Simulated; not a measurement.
# S8F8Tb8, RPBE: a self-consistent calculation at fixed positions

Program: an electronic-structure code (development build), plane waves with its own PAW datasets. The cell is a slab in vacuum. It was generated, and needn't be a real material.

## Input

Lengths are in Å, energies in eV and positions fractional. Keys for the starting density, mixing and convergence are left out.

```yaml
crystal:
  lattice:
    - [6.737774, 0.0, 0.0]
    - [-0.319533, 3.68079, 0.0]
    - [0.0, 0.0, 30.11171646]
  atoms:
    - { symbol: S, position: [0.636453, 0.256855, 0.28228215] }
    - { symbol: S, position: [0.620275, 0.307237, 0.40317466] }
    - { symbol: S, position: [0.603265, 0.338395, 0.52976558] }
    - { symbol: S, position: [0.582543, 0.409808, 0.65338461] }
    - { symbol: S, position: [0.345016, 0.798659, 0.3442302] }
    - { symbol: S, position: [0.304664, 0.815708, 0.46910275] }
    - { symbol: S, position: [0.289919, 0.88065, 0.59063037] }
    - { symbol: S, position: [0.27823, 0.922437, 0.71254355] }
    - { symbol: F, position: [0.990351, 0.756565, 0.28318264] }
    - { symbol: F, position: [0.974268, 0.801363, 0.40486132] }
    - { symbol: F, position: [0.952455, 0.82834, 0.53041237] }
    - { symbol: F, position: [0.945097, 0.903802, 0.65334873] }
    - { symbol: F, position: [0.984428, 0.283171, 0.34450728] }
    - { symbol: F, position: [0.961303, 0.305822, 0.47032706] }
    - { symbol: F, position: [0.951249, 0.360806, 0.59053356] }
    - { symbol: F, position: [0.918468, 0.441268, 0.71255273] }
    - { symbol: Tb, position: [0.219783, 0.271489, 0.28370925] }
    - { symbol: Tb, position: [0.202226, 0.326729, 0.40814783] }
    - { symbol: Tb, position: [0.181493, 0.353734, 0.52923646] }
    - { symbol: Tb, position: [0.157921, 0.390684, 0.65409483] }
    - { symbol: Tb, position: [0.754152, 0.783314, 0.34802163] }
    - { symbol: Tb, position: [0.732459, 0.832065, 0.46753878] }
    - { symbol: Tb, position: [0.711774, 0.86474, 0.59128467] }
    - { symbol: Tb, position: [0.691467, 0.942813, 0.71771785] }
kpoints:
  mp_grid: { grid: [3, 5, 1], shift: [0.0, 0.0, 0.0] }
magnetization:
  spin_polarized: false
scf:
  occupations: { method: fermi_dirac }
  lower_state_search: "off"
hamiltonian:
  pseudopotentials: { kind: paw }
  xc: rpbe
efield:
  axis: 3
  dipole_correction: true
basis:
  ecutwfc: 420
```

## Result

- Free energy: -93362.3059 eV per cell, -3890.0961 eV per atom (its zero depends on the PAW datasets)
- Energy extrapolated to zero smearing: -93359.2504 eV per cell
- Valence electrons: 256
- k-points at the start of the run: 8
- Spin: not polarised

Electrons near each atom are the smooth valence density's integral over a sphere (radii in Å: S 1.32, F 0.96, Tb 1.40). The spheres may overlap, only waves up to 11 Å⁻¹ are summed, and the values aren't ionic charges.

| Atom | Electrons |
|---|---|
| S 1 | 5.22 |
| S 2 | 5.52 |
| S 3 | 5.47 |
| S 4 | 5.44 |
| S 5 | 5.45 |
| S 6 | 5.52 |
| S 7 | 5.45 |
| S 8 | 5.32 |
| F 9 | 6.71 |
| F 10 | 6.77 |
| F 11 | 6.76 |
| F 12 | 6.77 |
| F 13 | 6.76 |
| F 14 | 6.78 |
| F 15 | 6.76 |
| F 16 | 6.72 |
| Tb 17 | 16.84 |
| Tb 18 | 16.90 |
| Tb 19 | 16.94 |
| Tb 20 | 16.92 |
| Tb 21 | 16.94 |
| Tb 22 | 16.89 |
| Tb 23 | 16.89 |
| Tb 24 | 16.84 |

Long-wave Fourier components of the smooth valence density, as the integral over the cell of the density times exp(-iG·r), in electrons:

| h k l | d, Å | Re | Im |
|---|---|---|---|
| 0 0 1 | 30.112 | -165 | -0.81 |
| 0 0 2 | 15.056 | 4.01 | 0.72 |
| 0 0 3 | 10.037 | 54.6 | -0.41 |
| 0 0 4 | 7.528 | -3.16 | 0.41 |
| 1 0 0 | 6.713 | 41.4 | 10.7 |
| 1 0 1 | 6.552 | -44.4 | -11.4 |
| 1 0 -1 | 6.552 | -13.9 | -3.08 |
| 1 0 2 | 6.131 | 7.66 | 1.02 |
| 1 0 -2 | 6.131 | 1.69 | 0.55 |
| 0 0 5 | 6.022 | -33.3 | 0.35 |
| 1 0 3 | 5.580 | 23.8 | 7.07 |
| 1 0 -3 | 5.580 | -5.19 | -2.32 |
| 0 0 6 | 5.019 | 3.08 | -2.10 |
| 1 0 4 | 5.010 | -7.67 | -2.35 |

This state isn't known to be the ground state. Spin polarisation was switched off, and a magnetic state may lie much lower.
